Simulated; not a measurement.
# GeBaP2O8, r2SCAN: a self-consistent calculation at fixed positions

Program: an electronic-structure code (development build), plane waves with its own PAW datasets. The cell is a known structure type with other elements put in, then strained and with its atoms displaced. It was generated, and needn't be a real material.

## Input

Lengths are in Å, energies in eV and positions fractional. Keys for the starting density, mixing and convergence are left out.

```yaml
crystal:
  lattice:
    - [4.022429, 2.595332, 0.006079]
    - [4.014337, -2.582778, 0.004445]
    - [0.522639, -0.001533, -7.472608]
  atoms:
    - { symbol: Ge, position: [0.992849, 0.010635, 0.006873] }
    - { symbol: Ba, position: [0.003751, 0.991945, 0.488096] }
    - { symbol: P, position: [0.36241, 0.375111, 0.79202] }
    - { symbol: P, position: [0.63946, 0.610541, 0.191708] }
    - { symbol: O, position: [0.23808, 0.231411, 0.964582] }
    - { symbol: O, position: [0.758643, 0.759951, 0.043801] }
    - { symbol: O, position: [0.293866, 0.305456, 0.608599] }
    - { symbol: O, position: [0.692603, 0.671188, 0.378638] }
    - { symbol: O, position: [0.756569, 0.229841, 0.82654] }
    - { symbol: O, position: [0.769817, 0.265495, 0.184125] }
    - { symbol: O, position: [0.255588, 0.78985, 0.180971] }
    - { symbol: O, position: [0.222288, 0.747901, 0.815024] }
kpoints:
  mp_grid: { grid: [4, 4, 3], shift: [0.5, 0.5, 0.0] }
magnetization:
  spin_polarized: false
scf:
  occupations: { method: fermi_dirac }
  lower_state_search: "off"
hamiltonian:
  pseudopotentials: { kind: paw }
  xc: r2scan
basis:
  ecutwfc: 500
```

## Result

- Free energy: -16342.6412 eV per cell, -1361.8868 eV per atom (its zero depends on the PAW datasets)
- Energy extrapolated to zero smearing: -16342.6412 eV per cell
- Valence electrons: 82
- k-points at the start of the run: 24
- Spin: not polarised

Electrons near each atom are the smooth valence density's integral over a sphere (radii in Å: Ge 1.40, Ba 1.40, P 1.39, O 0.95). The spheres may overlap, only waves up to 11 Å⁻¹ are summed, and the values aren't ionic charges.

| Atom | Electrons |
|---|---|
| Ge 1 | 14.63 |
| Ba 2 | 7.36 |
| P 3 | 8.07 |
| P 4 | 9.74 |
| O 5 | 5.88 |
| O 6 | 6.01 |
| O 7 | 5.89 |
| O 8 | 5.94 |
| O 9 | 5.84 |
| O 10 | 6.06 |
| O 11 | 5.91 |
| O 12 | 5.87 |

Long-wave Fourier components of the smooth valence density, as the integral over the cell of the density times exp(-iG·r), in electrons:

| h k l | d, Å | Re | Im |
|---|---|---|---|
| 0 0 1 | 7.473 | 19.4 | -1.77 |
| 1 0 0 | 4.356 | 12.3 | 0.31 |
| 0 1 0 | 4.344 | 10.8 | -0.92 |
| 1 1 0 | 4.009 | 18.0 | -2.63 |
| 1 0 1 | 3.825 | 20.7 | 1.39 |
| 0 1 1 | 3.818 | 20.4 | -0.98 |
| 0 0 2 | 3.737 | 8.73 | -0.61 |
| 1 0 -1 | 3.705 | -3.70 | 1.15 |
| 0 1 -1 | 3.695 | -1.78 | -0.42 |
| 1 1 1 | 3.638 | -1.83 | -1.75 |
| 1 1 -1 | 3.436 | 20.7 | -0.07 |
| 1 0 2 | 2.889 | 9.41 | -0.25 |
| 0 1 2 | 2.887 | 11.0 | -2.27 |
| 1 1 2 | 2.832 | -4.72 | 1.50 |

This state isn't known to be the ground state.
